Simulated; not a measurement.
# CoC2N2S2, r2SCAN: a self-consistent calculation at fixed positions

Program: an electronic-structure code (development build), plane waves with its own PAW datasets. The cell matches entry 4330304 of the Crystallography Open Database, at 1.032 times its volume per atom.

## Input

Lengths are in Å, energies in eV and positions fractional. Keys for the starting density, mixing and convergence are left out.

```yaml
crystal:
  lattice:
    - [0.0, 3.764527, 0.0]
    - [5.35411, -1.882263, 0.0]
    - [1.703155, 0.0, -5.994063]
  atoms:
    - { symbol: Co, position: [0.0, 0.0, 0.0] }
    - { symbol: C, position: [0.76443, 0.52886, 0.78138] }
    - { symbol: C, position: [0.23557, 0.47114, 0.21862] }
    - { symbol: "N", position: [0.86195, 0.7239, 0.82706] }
    - { symbol: "N", position: [0.13805, 0.2761, 0.17294] }
    - { symbol: S, position: [0.61852, 0.23704, 0.73194] }
    - { symbol: S, position: [0.38148, 0.76296, 0.26806] }
kpoints:
  mp_grid: { grid: [5, 4, 3], shift: [0.0, 0.5, 0.0] }
magnetization:
  spin_polarized: false
scf:
  occupations: { method: fermi_dirac }
  lower_state_search: "off"
hamiltonian:
  pseudopotentials: { kind: paw }
  xc: r2scan
basis:
  ecutwfc: 500
```

## Result

- Free energy: -8213.9688 eV per cell, -1173.4241 eV per atom (its zero depends on the PAW datasets)
- Energy extrapolated to zero smearing: -8213.8859 eV per cell
- Valence electrons: 47
- k-points at the start of the run: 30
- Spin: not polarised

Electrons near each atom are the smooth valence density's integral over a sphere (radii in Å: Co 1.39, C 1.06, N 1.02, S 1.32). The spheres may overlap, only waves up to 11 Å⁻¹ are summed, and the values aren't ionic charges.

| Atom | Electrons |
|---|---|
| Co 1 | 16.33 |
| C 2 | 4.85 |
| C 3 | 4.85 |
| N 4 | 5.36 |
| N 5 | 5.36 |
| S 6 | 5.57 |
| S 7 | 5.57 |

Long-wave Fourier components of the smooth valence density, as its integral over the cell times exp(-iG·r), in electrons:

| h k l | d, Å | Re | Im |
|---|---|---|---|
| 0 0 1 | 5.994 | 19.9 | 0.00 |
| 0 1 0 | 5.150 | 8.07 | 0.00 |
| 0 1 1 | 4.573 | 12.5 | 0.00 |
| 1 0 0 | 3.536 | 14.1 | 0.00 |
| 1 -1 0 | 3.536 | 14.1 | 0.00 |
| 0 1 -1 | 3.466 | 12.8 | 0.00 |
| 1 0 1 | 3.179 | 2.43 | 0.00 |
| 1 -1 -1 | 3.179 | 2.43 | 0.00 |
| 0 0 2 | 2.997 | -0.19 | 0.00 |
| 0 1 2 | 2.967 | 9.84 | 0.00 |
| 1 0 -1 | 2.928 | 26.7 | 0.00 |
| 1 -1 1 | 2.928 | 26.7 | 0.00 |
| 0 2 1 | 2.642 | 14.1 | 0.00 |
| 0 2 0 | 2.575 | 5.40 | 0.00 |

This state isn't known to be the ground state.
